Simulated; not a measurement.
# Ce4As4Rh4, PBE: a self-consistent calculation at fixed positions

Program: an electronic-structure code (development build), plane waves with its own PAW datasets. The cell matches entry 1521878 of the Crystallography Open Database, at 0.976 times its volume per atom.

## Input

Lengths are in Å, energies in eV and positions fractional. Keys for the starting density, mixing and convergence are left out.

```yaml
crystal:
  lattice:
    - [7.474662, 0.0, 0.0]
    - [0.0, 4.273545, 0.0]
    - [0.0, 0.0, 7.306224]
  atoms:
    - { symbol: Ce, position: [0.9982, 0.25, 0.7278] }
    - { symbol: Ce, position: [0.5018, 0.75, 0.2278] }
    - { symbol: Ce, position: [0.4982, 0.25, 0.7722] }
    - { symbol: Ce, position: [0.0018, 0.75, 0.2722] }
    - { symbol: As, position: [0.2361, 0.25, 0.0875] }
    - { symbol: As, position: [0.2639, 0.75, 0.5875] }
    - { symbol: As, position: [0.7361, 0.25, 0.4125] }
    - { symbol: As, position: [0.7639, 0.75, 0.9125] }
    - { symbol: Rh, position: [0.2788, 0.25, 0.4242] }
    - { symbol: Rh, position: [0.2212, 0.75, 0.9242] }
    - { symbol: Rh, position: [0.7788, 0.25, 0.0758] }
    - { symbol: Rh, position: [0.7212, 0.75, 0.5758] }
kpoints:
  mp_grid: { grid: [3, 4, 3], shift: [0.5, 0.0, 0.0] }
magnetization:
  spin_polarized: false
scf:
  occupations: { method: fermi_dirac }
  lower_state_search: "off"
hamiltonian:
  pseudopotentials: { kind: paw }
  xc: pbe
basis:
  ecutwfc: 420
```

## Result

- Free energy: -71351.8565 eV per cell, -5945.9880 eV per atom (its zero depends on the PAW datasets)
- Energy extrapolated to zero smearing: -71351.6418 eV per cell
- Valence electrons: 176
- k-points at the start of the run: 12
- Spin: not polarised

Electrons near each atom are the smooth valence density's integral over a sphere (radii in Å: Ce 1.40, As 1.40, Rh 1.40). The spheres may overlap, only waves up to 11 Å⁻¹ are summed, and the values aren't ionic charges.

| Atom | Electrons |
|---|---|
| Ce 1 | 9.41 |
| Ce 2 | 9.41 |
| Ce 3 | 9.41 |
| Ce 4 | 9.41 |
| As 5 | 14.47 |
| As 6 | 14.47 |
| As 7 | 14.47 |
| As 8 | 14.47 |
| Rh 9 | 16.49 |
| Rh 10 | 16.49 |
| Rh 11 | 16.49 |
| Rh 12 | 16.49 |

Long-wave Fourier components of the smooth valence density, as its integral over the cell times exp(-iG·r), in electrons:

| h k l | d, Å | Re | Im |
|---|---|---|---|
| 1 0 1 | 5.225 | 8.38 | 0.00 |
| 1 0 -1 | 5.225 | 8.38 | 0.00 |
| 2 0 0 | 3.737 | -66.8 | 0.00 |
| 0 1 1 | 3.689 | -22.2 | 0.00 |
| 0 1 -1 | 3.689 | 22.2 | 0.00 |
| 0 0 2 | 3.653 | 25.9 | 0.00 |
| 2 0 1 | 3.327 | 3.10 | 0.00 |
| 2 0 -1 | 3.327 | -3.10 | 0.00 |
| 1 1 1 | 3.308 | 4.17 | 0.00 |
| 1 1 -1 | 3.308 | 4.17 | 0.00 |
| 1 -1 1 | 3.308 | -4.17 | 0.00 |
| 1 -1 -1 | 3.308 | -4.17 | 0.00 |
| 1 0 2 | 3.282 | -0.82 | 0.00 |
| 1 0 -2 | 3.282 | 0.82 | 0.00 |

This state isn't known to be the ground state.
